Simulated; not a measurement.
# Pt2Na2Cs2, a composed functional: a self-consistent calculation at fixed positions

Program: an electronic-structure code (development build), plane waves with its own PAW datasets. The cell is a known structure type with other elements put in, at an estimated volume. It was generated, and needn't be a real material.

## Input

Lengths are in Å, energies in eV and positions fractional. Keys for the starting density, mixing and convergence are left out.

```yaml
crystal:
  lattice:
    - [4.716753, 0.0, 0.0]
    - [0.0, 4.716753, 0.0]
    - [0.0, 0.0, 7.686126]
  atoms:
    - { symbol: Pt, position: [0.25, 0.25, 0.21] }
    - { symbol: Pt, position: [0.75, 0.75, 0.79] }
    - { symbol: Na, position: [0.75, 0.25, 0.0] }
    - { symbol: Na, position: [0.25, 0.75, 0.0] }
    - { symbol: Cs, position: [0.25, 0.25, 0.65] }
    - { symbol: Cs, position: [0.75, 0.75, 0.35] }
kpoints:
  mp_grid: { grid: [2, 2, 2], shift: [0, 0, 0] }
magnetization:
  spin_polarized: false
scf:
  occupations: { method: fermi_dirac }
hamiltonian:
  pseudopotentials: { kind: paw }
  xc: { preset: r2scan0, exx: 0.097 }
basis:
  ecutwfc: 500
```

## Result

The hybrid ran on the mesh above. Its free energy and density were then corrected to a 4×4×3 mesh, by adding the change that an r2SCAN run showed between the two meshes.

- Free energy: -39420.4890 eV per cell, -6570.0815 eV per atom (its zero depends on the PAW datasets)
- Valence electrons: 72
- k-points at the start of the run: 6
- Spin: not polarised

Electrons near each atom are the smooth valence density's integral over a sphere (radii in Å: Pt 1.40, Na 1.40, Cs 1.40). The spheres may overlap, only waves up to 11 Å⁻¹ are summed, and the values aren't ionic charges.

| Atom | Electrons |
|---|---|
| Pt 1 | 17.02 |
| Pt 2 | 17.02 |
| Na 3 | 8.41 |
| Na 4 | 8.41 |
| Cs 5 | 6.70 |
| Cs 6 | 6.70 |

Long-wave Fourier components of the smooth valence density, as its integral over the cell times exp(-iG·r), in electrons:

| h k l | d, Å | Re | Im |
|---|---|---|---|
| 0 0 1 | 7.686 | 16.6 | 0.00 |
| 0 1 1 | 4.020 | -19.0 | 0.00 |
| 0 1 -1 | 4.020 | 19.0 | 0.00 |
| 1 0 1 | 4.020 | -19.0 | 0.00 |
| 1 0 -1 | 4.020 | 19.0 | 0.00 |
| 0 0 2 | 3.843 | -11.6 | 0.00 |
| 1 1 0 | 3.335 | -17.5 | 0.00 |
| 1 -1 0 | 3.335 | 17.5 | 0.00 |
| 1 1 1 | 3.060 | 11.5 | 0.00 |
| 1 1 -1 | 3.060 | 11.5 | 0.00 |
| 1 -1 1 | 3.060 | -11.5 | 0.00 |
| 1 -1 -1 | 3.060 | -11.5 | 0.00 |
| 0 1 2 | 2.979 | -16.2 | 0.00 |
| 0 1 -2 | 2.979 | 16.2 | 0.00 |

This state isn't known to be the ground state.
